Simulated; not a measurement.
# Pd3LuB, PBE: a self-consistent calculation at fixed positions

Program: an electronic-structure code (development build), plane waves with its own PAW datasets. The cell is strained, with displaced atoms. It was generated, and needn't be a real material.

## Input

Lengths are in Å, energies in eV and positions fractional. Keys for the starting density, mixing and convergence are left out.

```yaml
crystal:
  lattice:
    - [4.097753, 0.103952, -0.113042]
    - [0.103952, 4.076409, 0.005494]
    - [-0.113042, 0.005494, 4.083879]
  atoms:
    - { symbol: Pd, position: [0.007925, 0.495905, 0.482338] }
    - { symbol: Pd, position: [0.511716, 0.000671, 0.495738] }
    - { symbol: Pd, position: [0.497268, 0.470612, 0.045178] }
    - { symbol: Lu, position: [0.992891, 0.997944, 0.963611] }
    - { symbol: B, position: [0.491537, 0.496703, 0.479373] }
kpoints:
  mp_grid: { grid: [5, 5, 5], shift: [0.0, 0.0, 0.0] }
magnetization:
  spin_polarized: false
scf:
  occupations: { method: fermi_dirac }
  lower_state_search: "off"
hamiltonian:
  pseudopotentials: { kind: paw }
  xc: pbe
basis:
  ecutwfc: 420
```

## Result

- Free energy: -35808.2284 eV per cell, -7161.6457 eV per atom (its zero depends on the PAW datasets)
- Energy extrapolated to zero smearing: -35808.1811 eV per cell
- Valence electrons: 82
- k-points at the start of the run: 63
- Spin: not polarised

Electrons near each atom are the smooth valence density's integral over a sphere (radii in Å: Pd 1.40, Lu 1.40, B 1.15). The spheres may overlap, only waves up to 11 Å⁻¹ are summed, and the values aren't ionic charges.

| Atom | Electrons |
|---|---|
| Pd 1 | 17.80 |
| Pd 2 | 17.82 |
| Pd 3 | 17.93 |
| Lu 4 | 23.04 |
| B 5 | 3.93 |

Long-wave Fourier components of the smooth valence density, as its integral over the cell times exp(-iG·r), in electrons:

| h k l | d, Å | Re | Im |
|---|---|---|---|
| 1 0 0 | 4.089 | 3.90 | 0.88 |
| 0 0 1 | 4.079 | 2.90 | -1.63 |
| 0 1 0 | 4.072 | 4.13 | -2.80 |
| 1 0 -1 | 2.971 | 7.18 | -5.99 |
| 1 1 0 | 2.962 | 6.62 | 4.59 |
| 0 1 1 | 2.889 | 6.22 | 6.65 |
| 0 1 -1 | 2.875 | 7.55 | -9.48 |
| 1 -1 0 | 2.815 | 6.58 | 0.35 |
| 1 0 1 | 2.811 | 6.46 | 6.44 |
| 1 1 -1 | 2.440 | 41.2 | -0.28 |
| 1 -1 -1 | 2.363 | 40.8 | -4.24 |
| 1 1 1 | 2.356 | 40.6 | 3.42 |
| 1 -1 1 | 2.273 | 38.3 | -0.47 |
| 2 0 0 | 2.045 | 36.0 | -0.41 |

This state isn't known to be the ground state.
